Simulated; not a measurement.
# Hg2Cl4, a composed functional: a self-consistent calculation at fixed positions

Program: an electronic-structure code (development build), plane waves with its own PAW datasets. The cell is a known structure type with other elements put in, at an estimated volume, with no exact symmetry. It was generated, and needn't be a real material.

## Input

Lengths are in Å, energies in eV and positions fractional. Keys for the starting density, mixing and convergence are left out.

```yaml
crystal:
  lattice:
    - [2.23815226, 3.27372852, -0.01461537]
    - [2.23386929, -3.27081446, 0.01949717]
    - [-0.01315834, 0.0625672, -12.03166627]
  atoms:
    - { symbol: Hg, position: [0.167263, 0.857432, 0.508514] }
    - { symbol: Hg, position: [0.878532, 0.131559, 0.990476] }
    - { symbol: Cl, position: [0.959799, 0.117852, 0.641523] }
    - { symbol: Cl, position: [0.167668, 0.905492, 0.141756] }
    - { symbol: Cl, position: [0.578886, 0.370223, 0.864635] }
    - { symbol: Cl, position: [0.437639, 0.569252, 0.369958] }
kpoints:
  mp_grid: { grid: [5, 5, 2], shift: [0.0, 0.5, 0.5] }
magnetization:
  spin_polarized: false
scf:
  occupations: { method: fermi_dirac, width: 0.02 }
  lower_state_search: "off"
hamiltonian:
  pseudopotentials: { kind: paw }
  xc: { exchange: rpbe, correlation: pbe }
basis:
  ecutwfc: 420
```

## Result

- Free energy: -31992.5461 eV per cell, -5332.0910 eV per atom (its zero depends on the PAW datasets)
- Energy extrapolated to zero smearing: -31992.5461 eV per cell
- Valence electrons: 68
- k-points at the start of the run: 25
- Spin: not polarised

Electrons near each atom are the smooth valence density's integral over a sphere (radii in Å: Hg 1.40, Cl 1.28). The spheres may overlap, only waves up to 11 Å⁻¹ are summed, and the values aren't ionic charges.

| Atom | Electrons |
|---|---|
| Hg 1 | 18.59 |
| Hg 2 | 18.46 |
| Cl 3 | 6.30 |
| Cl 4 | 6.13 |
| Cl 5 | 6.21 |
| Cl 6 | 6.16 |

Long-wave Fourier components of the smooth valence density, as the integral over the cell of the density times exp(-iG·r), in electrons:

| h k l | d, Å | Re | Im |
|---|---|---|---|
| 0 0 1 | 12.031 | -0.18 | 2.29 |
| 0 0 2 | 6.016 | 30.9 | 0.37 |
| 0 0 3 | 4.010 | -0.35 | 4.70 |
| 1 0 0 | 3.695 | 16.0 | -4.88 |
| 0 1 0 | 3.690 | 18.6 | -1.22 |
| 1 0 1 | 3.536 | -4.21 | 23.8 |
| 0 1 -1 | 3.535 | -6.00 | -22.5 |
| 1 0 -1 | 3.528 | 8.39 | 18.7 |
| 0 1 1 | 3.520 | 9.35 | -19.7 |
| 1 -1 0 | 3.272 | 0.41 | -0.60 |
| 1 -1 1 | 3.166 | 1.23 | 16.7 |
| 0 1 -2 | 3.156 | 13.1 | 12.4 |
| 1 0 2 | 3.154 | 10.2 | -13.6 |
| 1 -1 -1 | 3.149 | 2.56 | 15.9 |

This state isn't known to be the ground state.
